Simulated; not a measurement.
# Ge2Zn2P4, Hartree-Fock: a self-consistent calculation at fixed positions

Program: an electronic-structure code (development build), plane waves with its own PAW datasets. The cell matches entry 2310649 of the Crystallography Open Database, at 1.001 times its volume per atom.

## Input

Lengths are in Å, energies in eV and positions fractional. Keys for the starting density, mixing and convergence are left out.

```yaml
crystal:
  lattice:
    - [0.0, 5.46252, 0.0]
    - [5.46252, 0.0, 0.0]
    - [2.73126, 2.73126, -5.382483]
  atoms:
    - { symbol: Ge, position: [0.5, 0.5, 0.0] }
    - { symbol: Ge, position: [0.25, 0.75, 0.5] }
    - { symbol: Zn, position: [0.0, 0.0, 0.0] }
    - { symbol: Zn, position: [0.75, 0.25, 0.5] }
    - { symbol: P, position: [0.375, 0.389, 0.75] }
    - { symbol: P, position: [0.611, 0.125, 0.25] }
    - { symbol: P, position: [0.875, 0.861, 0.75] }
    - { symbol: P, position: [0.139, 0.625, 0.25] }
kpoints:
  mp_grid: { grid: [2, 2, 2], shift: [0, 0, 0] }
magnetization:
  spin_polarized: false
scf:
  occupations: { method: fermi_dirac }
hamiltonian:
  pseudopotentials: { kind: paw }
  xc: hf
basis:
  ecutwfc: 420
```

## Result

The hybrid ran on the mesh above. Its free energy and density were then corrected to a 4×4×4 mesh, by adding the change that a PBE run showed between the two meshes.

- Free energy: -18046.2251 eV per cell, -2255.7781 eV per atom (its zero depends on the PAW datasets)
- Valence electrons: 72
- k-points at the start of the run: 4
- Spin: not polarised

Electrons near each atom are the smooth valence density's integral over a sphere (radii in Å: Ge 1.40, Zn 1.40, P 1.39). The spheres may overlap, only waves up to 11 Å⁻¹ are summed, and the values aren't ionic charges.

| Atom | Electrons |
|---|---|
| Ge 1 | 13.27 |
| Ge 2 | 13.27 |
| Zn 3 | 11.46 |
| Zn 4 | 11.46 |
| P 5 | 4.77 |
| P 6 | 4.77 |
| P 7 | 4.77 |
| P 8 | 4.77 |

Long-wave Fourier components of the smooth valence density, as its integral over the cell times exp(-iG·r), in electrons:

| h k l | d, Å | Re | Im |
|---|---|---|---|
| 0 1 0 | 4.871 | -1.89 | 1.89 |
| 0 1 1 | 4.871 | -1.89 | -1.89 |
| 1 0 0 | 4.871 | -1.89 | -1.89 |
| 1 0 1 | 4.871 | -1.89 | 1.89 |
| 1 1 0 | 3.138 | 37.1 | 8.11 |
| 1 1 2 | 3.138 | 37.1 | -8.11 |
| 1 -1 1 | 3.138 | 37.1 | 8.11 |
| 1 -1 -1 | 3.138 | 37.1 | -8.11 |
| 0 1 2 | 2.999 | -0.80 | 0.80 |
| 0 1 -1 | 2.999 | -0.80 | -0.80 |
| 1 0 2 | 2.999 | -0.80 | -0.80 |
| 1 0 -1 | 2.999 | -0.80 | 0.80 |
| 0 2 1 | 2.731 | 28.7 | 0.00 |
| 2 0 1 | 2.731 | 28.7 | 0.00 |

This state isn't known to be the ground state.
